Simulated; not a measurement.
# COH4, LDA: a self-consistent calculation at fixed positions

Program: an electronic-structure code (development build), plane waves with its own PAW datasets. The system is an isolated atom, molecule or cluster in a periodic box.

## Input

Lengths are in Å, energies in eV and positions fractional. Keys for the starting density, mixing and convergence are left out.

```yaml
crystal:
  lattice:
    - [9.709926, 0.0, 0.0]
    - [0.0, 8.555898, 0.0]
    - [0.0, 0.0, 8.741686]
  atoms:
    - { symbol: C, position: [0.576344534, 0.466649782, 0.50768892] }
    - { symbol: O, position: [0.417084828, 0.409744462, 0.517969877] }
    - { symbol: H, position: [0.584353414, 0.432254489, 0.401036091] }
    - { symbol: H, position: [0.638953828, 0.425233106, 0.598963909] }
    - { symbol: H, position: [0.552836693, 0.590255538, 0.491204] }
    - { symbol: H, position: [0.361046172, 0.476478955, 0.48547084] }
kpoints:
  mp_grid: { grid: [1, 1, 1], shift: [0.0, 0.0, 0.0] }
magnetization:
  spin_polarized: false
scf:
  occupations: { method: fermi_dirac }
  lower_state_search: "off"
hamiltonian:
  pseudopotentials: { kind: paw }
  xc: lda
basis:
  ecutwfc: 420
```

## Result

- Free energy: -858.2338 eV per cell, -143.0390 eV per atom (its zero depends on the PAW datasets)
- Energy extrapolated to zero smearing: -858.2338 eV per cell
- Valence electrons: 14
- k-points at the start of the run: 1
- Spin: not polarised

Electrons near each atom are the smooth valence density's integral over a sphere (radii in Å: C 1.06, O 0.95, H 0.66). The spheres may overlap, only waves up to 11 Å⁻¹ are summed, and the values aren't ionic charges.

| Atom | Electrons |
|---|---|
| C 1 | 4.52 |
| O 2 | 5.92 |
| H 3 | 1.02 |
| H 4 | 0.88 |
| H 5 | 0.86 |
| H 6 | 1.46 |

Long-wave Fourier components of the smooth valence density, as its integral over the cell times exp(-iG·r), in electrons:

| h k l | d, Å | Re | Im |
|---|---|---|---|
| 1 0 0 | 9.710 | -11.4 | -0.49 |
| 0 0 1 | 8.742 | -12.9 | 0.77 |
| 0 1 0 | 8.556 | -11.9 | -4.50 |
| 1 0 1 | 6.497 | 10.7 | 0.10 |
| 1 0 -1 | 6.497 | 10.4 | 1.20 |
| 1 1 0 | 6.419 | 8.59 | 3.80 |
| 1 -1 0 | 6.419 | 10.8 | -3.43 |
| 0 1 1 | 6.115 | 11.3 | 3.51 |
| 0 1 -1 | 6.115 | 10.5 | 4.76 |
| 1 1 1 | 5.174 | -8.26 | -3.34 |
| 1 1 -1 | 5.174 | -7.45 | -4.02 |
| 1 -1 1 | 5.174 | -9.86 | 3.53 |
| 1 -1 -1 | 5.174 | -10.2 | 2.44 |
| 2 0 0 | 4.855 | 5.41 | 0.89 |

This state isn't known to be the ground state.
